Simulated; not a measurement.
# F6VHf, r2SCAN: a self-consistent calculation at fixed positions

Program: an electronic-structure code (development build), plane waves with its own PAW datasets. The cell matches entry 1532184 of the Crystallography Open Database, at 1.040 times its volume per atom.

## Input

Lengths are in Å, energies in eV and positions fractional. Keys for the starting density, mixing and convergence are left out.

```yaml
crystal:
  lattice:
    - [0.0, 4.07432235, 4.07432235]
    - [4.07432235, 0.0, 4.07432235]
    - [4.07432235, 4.07432235, 0.0]
  atoms:
    - { symbol: F, position: [0.24491, 0.24491, 0.75509] }
    - { symbol: F, position: [0.75509, 0.75509, 0.24491] }
    - { symbol: F, position: [0.75509, 0.24491, 0.24491] }
    - { symbol: F, position: [0.24491, 0.75509, 0.75509] }
    - { symbol: F, position: [0.24491, 0.75509, 0.24491] }
    - { symbol: F, position: [0.75509, 0.24491, 0.75509] }
    - { symbol: V, position: [0.5, 0.5, 0.5], spin: -1.36 }
    - { symbol: Hf, position: [0.0, 0.0, 0.0] }
kpoints:
  mp_grid: { grid: [4, 4, 4], shift: [0.0, 0.0, 0.0] }
magnetization:
  spin_polarized: true
scf:
  occupations: { method: fermi_dirac }
hamiltonian:
  pseudopotentials: { kind: paw }
  xc: r2scan
basis:
  ecutwfc: 500
```

## Result

- Free energy: -23520.7553 eV per cell, -2940.0944 eV per atom (its zero depends on the PAW datasets)
- Energy extrapolated to zero smearing: -23520.7553 eV per cell
- Valence electrons: 81
- k-points at the start of the run: 8
- Spin: collinear
- Total spin moment of the cell: about -3.0 μB

Electrons near each atom are the smooth valence density's integral over a sphere (radii in Å: F 0.96, V 1.40, Hf 1.40). The spheres may overlap, only waves up to 11 Å⁻¹ are summed, and the values aren't ionic charges. The spin moments are the program's own, from other spheres that don't overlap.

| Atom | Electrons | Spin moment, μB |
|---|---|---|
| F 1 | 6.79 | -0.01 |
| F 2 | 6.79 | -0.01 |
| F 3 | 6.79 | -0.01 |
| F 4 | 6.79 | -0.01 |
| F 5 | 6.79 | -0.01 |
| F 6 | 6.79 | -0.01 |
| V 7 | 12.16 | -2.27 |
| Hf 8 | 24.48 | -0.01 |

Long-wave Fourier components of the smooth valence density, as its integral over the cell times exp(-iG·r), in electrons:

| h k l | d, Å | Re | Im |
|---|---|---|---|
| 0 0 1 | 4.705 | 12.0 | 0.00 |
| 0 1 0 | 4.705 | 12.0 | 0.00 |
| 1 0 0 | 4.705 | 12.0 | 0.00 |
| 1 1 1 | 4.705 | 12.0 | 0.00 |
| 0 1 1 | 4.074 | 42.4 | 0.00 |
| 1 0 1 | 4.074 | 42.4 | 0.00 |
| 1 1 0 | 4.074 | 42.4 | 0.00 |
| 0 1 -1 | 2.881 | 14.2 | 0.00 |
| 1 0 -1 | 2.881 | 14.2 | 0.00 |
| 1 1 2 | 2.881 | 14.2 | 0.00 |
| 1 2 1 | 2.881 | 14.2 | 0.00 |
| 1 -1 0 | 2.881 | 14.2 | 0.00 |
| 2 1 1 | 2.881 | 14.2 | 0.00 |
| 0 1 2 | 2.457 | 7.47 | 0.00 |

This state isn't known to be the ground state.
